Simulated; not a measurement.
# Rb2Pa2F12, PBE: a self-consistent calculation at fixed positions

Program: an electronic-structure code (development build), plane waves with its own PAW datasets. The cell matches entry 1008938 of the Crystallography Open Database, at 1.031 times its volume per atom.

## Input

Lengths are in Å, energies in eV and positions fractional. Keys for the starting density, mixing and convergence are left out.

```yaml
crystal:
  lattice:
    - [4.065666, 6.074529, 0.0]
    - [4.065666, -6.074529, 0.0]
    - [0.0, 0.0, -5.921264]
  atoms:
    - { symbol: Rb, position: [0.25, 0.75, 0.5468] }
    - { symbol: Rb, position: [0.75, 0.25, 0.4532] }
    - { symbol: Pa, position: [0.5, 0.0, 0.0] }
    - { symbol: Pa, position: [0.0, 0.5, 0.0] }
    - { symbol: F, position: [0.4294, 0.5706, 0.8541] }
    - { symbol: F, position: [0.0706, 0.9294, 0.8541] }
    - { symbol: F, position: [0.5706, 0.4294, 0.1459] }
    - { symbol: F, position: [0.9294, 0.0706, 0.1459] }
    - { symbol: F, position: [0.6855, 0.9263, 0.7524] }
    - { symbol: F, position: [0.8145, 0.5737, 0.7524] }
    - { symbol: F, position: [0.9263, 0.6855, 0.2476] }
    - { symbol: F, position: [0.5737, 0.8145, 0.2476] }
    - { symbol: F, position: [0.3145, 0.0737, 0.2476] }
    - { symbol: F, position: [0.1855, 0.4263, 0.2476] }
    - { symbol: F, position: [0.0737, 0.3145, 0.7524] }
    - { symbol: F, position: [0.4263, 0.1855, 0.7524] }
kpoints:
  mp_grid: { grid: [3, 3, 3], shift: [0.0, 0.0, 0.0] }
magnetization:
  spin_polarized: false
scf:
  occupations: { method: fermi_dirac }
  lower_state_search: "off"
hamiltonian:
  pseudopotentials: { kind: paw }
  xc: pbe
basis:
  ecutwfc: 420
```

## Result

- Free energy: -43538.5386 eV per cell, -2721.1587 eV per atom (its zero depends on the PAW datasets)
- Energy extrapolated to zero smearing: -43538.4713 eV per cell
- Valence electrons: 128
- k-points at the start of the run: 8
- Spin: not polarised

Electrons near each atom are the smooth valence density's integral over a sphere (radii in Å: Rb 1.40, Pa 1.40, F 0.96). The spheres may overlap, only waves up to 11 Å⁻¹ are summed, and the values aren't ionic charges.

| Atom | Electrons |
|---|---|
| Rb 1 | 7.49 |
| Rb 2 | 7.49 |
| Pa 3 | 9.60 |
| Pa 4 | 9.60 |
| F 5 | 6.53 |
| F 6 | 6.53 |
| F 7 | 6.53 |
| F 8 | 6.53 |
| F 9 | 6.62 |
| F 10 | 6.62 |
| F 11 | 6.62 |
| F 12 | 6.62 |
| F 13 | 6.62 |
| F 14 | 6.62 |
| F 15 | 6.62 |
| F 16 | 6.62 |

Long-wave Fourier components of the smooth valence density, as the integral over the cell of the density times exp(-iG·r), in electrons:

| h k l | d, Å | Re | Im |
|---|---|---|---|
| 1 -1 0 | 6.074 | -12.5 | 0.00 |
| 0 0 1 | 5.921 | 22.3 | 0.00 |
| 0 1 1 | 4.453 | -0.32 | 0.00 |
| 0 1 -1 | 4.453 | 0.32 | 0.00 |
| 1 0 1 | 4.453 | 0.32 | 0.00 |
| 1 0 -1 | 4.453 | -0.32 | 0.00 |
| 1 -1 1 | 4.240 | 6.44 | 0.00 |
| 1 -1 -1 | 4.240 | 6.44 | 0.00 |
| 1 1 0 | 4.066 | -15.4 | 0.00 |
| 0 2 0 | 3.379 | 14.5 | 0.00 |
| 2 0 0 | 3.379 | 14.5 | 0.00 |
| 1 1 1 | 3.352 | -6.71 | 0.00 |
| 1 1 -1 | 3.352 | -6.71 | 0.00 |
| 1 -2 1 | 3.092 | 3.11 | 0.00 |

This state isn't known to be the ground state.
